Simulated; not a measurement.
# Se2NaLa, r2SCAN: a self-consistent calculation at fixed positions

Program: an electronic-structure code (development build), plane waves with its own PAW datasets. The cell is a known structure type with other elements put in, then strained and with its atoms displaced. It was generated, and needn't be a real material.

## Input

Lengths are in Å, energies in eV and positions fractional. Keys for the starting density, mixing and convergence are left out.

```yaml
crystal:
  lattice:
    - [3.981226, 0.02799, -0.033185]
    - [-1.966373, 3.533247, 0.054662]
    - [-2.044207, 1.250115, 7.24929]
  atoms:
    - { symbol: Se, position: [0.246816, 0.712441, 0.800837] }
    - { symbol: Se, position: [0.759256, 0.331513, 0.213782] }
    - { symbol: Na, position: [0.604979, 0.548553, 0.494074] }
    - { symbol: La, position: [0.98181, 0.040754, 0.979739] }
kpoints:
  mp_grid: { grid: [5, 5, 3], shift: [0.5, 0.0, 0.0] }
magnetization:
  spin_polarized: false
scf:
  occupations: { method: fermi_dirac }
  lower_state_search: "off"
hamiltonian:
  pseudopotentials: { kind: paw }
  xc: r2scan
basis:
  ecutwfc: 500
```

## Result

- Free energy: -18715.7090 eV per cell, -4678.9272 eV per atom (its zero depends on the PAW datasets)
- Energy extrapolated to zero smearing: -18715.7090 eV per cell
- Valence electrons: 52
- k-points at the start of the run: 38
- Spin: not polarised

Electrons near each atom are the smooth valence density's integral over a sphere (radii in Å: Se 1.40, Na 1.40, La 1.40). The spheres may overlap, only waves up to 11 Å⁻¹ are summed, and the values aren't ionic charges.

| Atom | Electrons |
|---|---|
| Se 1 | 15.44 |
| Se 2 | 15.23 |
| Na 3 | 8.19 |
| La 4 | 8.47 |

Long-wave Fourier components of the smooth valence density, as the integral over the cell of the density times exp(-iG·r), in electrons:

| h k l | d, Å | Re | Im |
|---|---|---|---|
| 0 0 1 | 7.218 | 8.64 | 0.38 |
| 0 0 2 | 3.609 | -8.65 | 3.82 |
| 0 1 0 | 3.487 | -10.6 | 2.04 |
| 1 0 0 | 3.446 | 0.34 | 4.85 |
| 1 -1 -1 | 3.421 | -0.24 | 4.13 |
| 0 1 1 | 3.393 | -11.6 | 1.84 |
| 1 0 -1 | 3.328 | -12.2 | -5.12 |
| 1 -1 0 | 3.263 | -11.0 | -3.31 |
| 1 -1 -2 | 2.944 | 30.7 | 2.15 |
| 0 1 -1 | 2.937 | 26.9 | -5.22 |
| 1 0 1 | 2.929 | 30.1 | -4.28 |
| 0 1 2 | 2.774 | -6.27 | 2.28 |
| 1 0 -2 | 2.724 | -12.7 | 3.01 |
| 1 -1 1 | 2.666 | -14.7 | 2.68 |

This state isn't known to be the ground state.
